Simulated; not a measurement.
# Br8Hg4Li4, PBE: a self-consistent calculation at fixed positions

Program: an electronic-structure code (development build), plane waves with its own PAW datasets. The cell is a known structure type with other elements put in, then strained and with its atoms displaced. It was generated, and needn't be a real material.

## Input

Lengths are in Å, energies in eV and positions fractional. Keys for the starting density, mixing and convergence are left out.

```yaml
crystal:
  lattice:
    - [-0.000798, -0.01221, 5.860575]
    - [-0.006992, -6.18431, 0.012727]
    - [10.620456, 3.110373, -2.938092]
  atoms:
    - { symbol: Br, position: [0.102668, 0.307463, 0.178221] }
    - { symbol: Br, position: [0.908949, 0.686883, 0.828352] }
    - { symbol: Br, position: [0.582009, 0.856538, 0.179441] }
    - { symbol: Br, position: [0.406552, 0.150166, 0.827568] }
    - { symbol: Br, position: [0.212817, 0.949211, 0.428661] }
    - { symbol: Br, position: [0.795893, 0.057182, 0.584853] }
    - { symbol: Br, position: [0.720113, 0.469077, 0.424042] }
    - { symbol: Br, position: [0.295521, 0.53257, 0.575436] }
    - { symbol: Hg, position: [0.093946, 0.855216, 0.184032] }
    - { symbol: Hg, position: [0.915238, 0.139189, 0.823493] }
    - { symbol: Hg, position: [0.5927, 0.318326, 0.180217] }
    - { symbol: Hg, position: [0.418042, 0.672617, 0.820777] }
    - { symbol: Li, position: [0.493622, 0.264708, 0.512355] }
    - { symbol: Li, position: [0.99248, 0.746888, 0.49572] }
    - { symbol: Li, position: [0.488853, 0.746189, 0.493959] }
    - { symbol: Li, position: [0.99183, 0.243768, 0.500162] }
kpoints:
  mp_grid: { grid: [3, 3, 2], shift: [0.5, 0.0, 0.5] }
magnetization:
  spin_polarized: false
scf:
  occupations: { method: fermi_dirac }
  lower_state_search: "off"
hamiltonian:
  pseudopotentials: { kind: paw }
  xc: pbe
basis:
  ecutwfc: 420
```

## Result

- Free energy: -78346.3726 eV per cell, -4896.6483 eV per atom (its zero depends on the PAW datasets)
- Energy extrapolated to zero smearing: -78346.2691 eV per cell
- Valence electrons: 148
- k-points at the start of the run: 9
- Spin: not polarised

Electrons near each atom are the smooth valence density's integral over a sphere (radii in Å: Br 1.40, Hg 1.40, Li 1.40). The spheres may overlap, only waves up to 11 Å⁻¹ are summed, and the values aren't ionic charges.

| Atom | Electrons |
|---|---|
| Br 1 | 6.01 |
| Br 2 | 6.00 |
| Br 3 | 6.00 |
| Br 4 | 6.00 |
| Br 5 | 6.36 |
| Br 6 | 6.34 |
| Br 7 | 6.35 |
| Br 8 | 6.36 |
| Hg 9 | 18.53 |
| Hg 10 | 18.54 |
| Hg 11 | 18.53 |
| Hg 12 | 18.53 |
| Li 13 | 3.52 |
| Li 14 | 3.53 |
| Li 15 | 3.51 |
| Li 16 | 3.49 |

Long-wave Fourier components of the smooth valence density, as its integral over the cell times exp(-iG·r), in electrons:

| h k l | d, Å | Re | Im |
|---|---|---|---|
| 0 0 1 | 10.617 | 10.3 | -0.18 |
| 0 1 -1 | 5.941 | 8.41 | 0.02 |
| 0 1 0 | 5.934 | 8.40 | -0.40 |
| 1 0 -1 | 5.650 | 0.41 | 0.42 |
| 1 0 0 | 5.649 | -0.33 | -0.51 |
| 0 0 2 | 5.308 | -34.1 | 1.14 |
| 0 1 -2 | 4.662 | 0.00 | -0.11 |
| 0 1 1 | 4.652 | 0.55 | -1.04 |
| 1 0 -2 | 4.514 | 0.84 | -1.12 |
| 1 0 1 | 4.513 | -1.25 | 0.18 |
| 1 1 -1 | 4.263 | -1.15 | 0.00 |
| 1 -1 0 | 4.245 | 1.83 | -0.16 |
| 1 1 -2 | 3.958 | -46.4 | -0.23 |
| 1 1 0 | 3.953 | 47.5 | -0.85 |

This state isn't known to be the ground state.
